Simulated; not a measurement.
# Hf7, r2SCAN with spin-orbit coupling: a self-consistent calculation at fixed positions

Program: an electronic-structure code (development build), plane waves with its own PAW datasets. The cell is a crystal's, with a point defect. It was generated, and needn't be a real material.

## Input

Lengths are in Å, energies in eV and positions fractional. Keys for the starting density, mixing and convergence are left out.

```yaml
crystal:
  lattice:
    - [-1.695922, 1.779767, 5.27291]
    - [3.667498, -3.674109, 3.64535]
    - [5.342792, 1.816427, -1.684848]
  atoms:
    - { symbol: Hf, position: [0.99316, 0.482124, 0.02384] }
    - { symbol: Hf, position: [0.484871, 0.49642, 0.503301] }
    - { symbol: Hf, position: [0.500873, 0.216649, 0.001288] }
    - { symbol: Hf, position: [0.497872, 0.019751, 0.482996] }
    - { symbol: Hf, position: [0.53192, 0.757404, 0.012148] }
    - { symbol: Hf, position: [0.021453, 0.759487, 0.520153] }
    - { symbol: Hf, position: [0.978292, 0.281475, 0.497299] }
kpoints:
  mp_grid: { grid: [4, 3, 4], shift: [0.5, 0.5, 0.0] }
magnetization:
  noncollinear: true
  spin_orbit: true
scf:
  occupations: { method: fermi_dirac }
hamiltonian:
  pseudopotentials: { kind: paw_fr }
  xc: r2scan
basis:
  ecutwfc: 500
```

## Result

- Free energy: -109947.9005 eV per cell, -15706.8429 eV per atom (its zero depends on the PAW datasets)
- Energy extrapolated to zero smearing: -109947.6885 eV per cell
- Valence electrons: 182
- k-points at the start of the run: 24
- Spin: spinor wavefunctions, with every site's spin moment under 0.01 μB

Electrons near each atom are the smooth valence density's integral over a sphere (radii in Å: Hf 1.40). The spheres may overlap, only waves up to 11 Å⁻¹ are summed, and the values aren't ionic charges.

| Atom | Electrons |
|---|---|
| Hf 1 | 23.90 |
| Hf 2 | 23.97 |
| Hf 3 | 23.92 |
| Hf 4 | 23.85 |
| Hf 5 | 23.92 |
| Hf 6 | 23.87 |
| Hf 7 | 23.93 |

Long-wave Fourier components of the smooth valence density, as its integral over the cell times exp(-iG·r), in electrons:

| h k l | d, Å | Re | Im |
|---|---|---|---|
| 0 1 0 | 5.979 | -20.5 | -5.13 |
| 0 0 1 | 5.092 | -22.2 | -4.72 |
| 1 0 0 | 5.036 | -22.0 | 3.13 |
| 1 0 -1 | 4.948 | -22.3 | 4.97 |
| 0 1 1 | 4.585 | -14.5 | 1.53 |
| 1 1 0 | 4.542 | -27.9 | 1.41 |
| 1 -1 -1 | 3.813 | -16.9 | -1.56 |
| 1 1 -1 | 3.811 | -26.5 | -13.2 |
| 0 1 -1 | 3.420 | -8.72 | 0.32 |
| 1 -1 0 | 3.404 | -27.1 | -0.70 |
| 1 1 1 | 3.083 | -31.2 | -0.37 |
| 0 2 0 | 2.990 | -15.1 | 3.72 |
| 0 2 1 | 2.981 | -17.0 | -11.2 |
| 1 2 0 | 2.969 | -18.1 | 16.8 |

A later search on this cell and these settings reached a lower state, so the state above isn't the ground state.
